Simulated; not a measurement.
# Li2ZrTeF5Se, r2SCAN with spin-orbit coupling: a self-consistent calculation at fixed positions

Program: an electronic-structure code (development build), plane waves with its own PAW datasets. The cell is a crystal's, with a point defect. It was generated, and needn't be a real material.

## Input

Lengths are in Å, energies in eV and positions fractional. Keys for the starting density, mixing and convergence are left out.

```yaml
crystal:
  lattice:
    - [2.849504, 4.896614, 0.006654]
    - [-2.793368, 4.864204, 0.007249]
    - [-2.812611, 1.617758, 5.014564]
  atoms:
    - { symbol: Li, position: [0.284939, 0.416597, 0.852388] }
    - { symbol: Li, position: [0.773345, 0.462475, 0.324981] }
    - { symbol: Zr, position: [0.034579, 0.937923, 0.991096] }
    - { symbol: Te, position: [0.511588, 0.986817, 0.483006] }
    - { symbol: F, position: [0.121429, 0.168751, 0.241352] }
    - { symbol: Se, position: [0.673565, 0.969815, 0.183106] }
    - { symbol: F, position: [0.400922, 0.477955, 0.218751] }
    - { symbol: F, position: [0.202932, 0.187138, 0.732095] }
    - { symbol: F, position: [0.643068, 0.50179, 0.718533] }
    - { symbol: F, position: [0.897309, 0.869861, 0.730693] }
kpoints:
  mp_grid: { grid: [4, 5, 4], shift: [0.0, 0.5, 0.5] }
magnetization:
  noncollinear: true
  spin_orbit: true
scf:
  occupations: { method: fermi_dirac }
hamiltonian:
  pseudopotentials: { kind: paw_fr }
  xc: r2scan
basis:
  ecutwfc: 500
```

## Result

- Free energy: -21107.3112 eV per cell, -2110.7311 eV per atom (its zero depends on the PAW datasets)
- Energy extrapolated to zero smearing: -21107.2424 eV per cell
- Valence electrons: 85
- k-points at the start of the run: 40
- Spin: spinor wavefunctions, with every site's spin moment under 0.01 μB

Electrons near each atom are the smooth valence density's integral over a sphere (radii in Å: Li 1.40, Zr 1.40, Te 1.40, F 0.96, Se 1.40). The spheres may overlap, only waves up to 11 Å⁻¹ are summed, and the values aren't ionic charges.

| Atom | Electrons |
|---|---|
| Li 1 | 3.10 |
| Li 2 | 2.83 |
| Zr 3 | 10.41 |
| Te 4 | 14.79 |
| F 5 | 6.76 |
| Se 6 | 16.12 |
| F 7 | 6.82 |
| F 8 | 6.76 |
| F 9 | 6.76 |
| F 10 | 6.80 |

Long-wave Fourier components of the smooth valence density, as its integral over the cell times exp(-iG·r), in electrons:

| h k l | d, Å | Re | Im |
|---|---|---|---|
| 0 0 1 | 5.012 | 1.00 | -7.28 |
| 1 0 0 | 4.669 | -7.97 | 5.74 |
| 1 1 0 | 4.638 | -10.2 | 7.27 |
| 0 1 1 | 4.627 | -2.18 | -6.60 |
| 1 0 -1 | 4.108 | 11.5 | -11.3 |
| 1 1 1 | 4.099 | 22.5 | 14.0 |
| 0 1 0 | 4.079 | 25.0 | -2.57 |
| 1 0 1 | 2.986 | 15.0 | 6.99 |
| 0 1 2 | 2.976 | 11.9 | 2.60 |
| 1 1 -1 | 2.974 | 6.83 | 3.48 |
| 2 1 0 | 2.833 | 2.08 | -5.68 |
| 1 -1 -1 | 2.821 | -4.24 | -6.80 |
| 1 2 1 | 2.805 | 4.25 | 9.72 |
| 1 1 2 | 2.563 | 4.57 | 1.09 |

A later search on this cell and these settings reached a state 7.0 meV per atom lower, so the state above isn't the ground state.
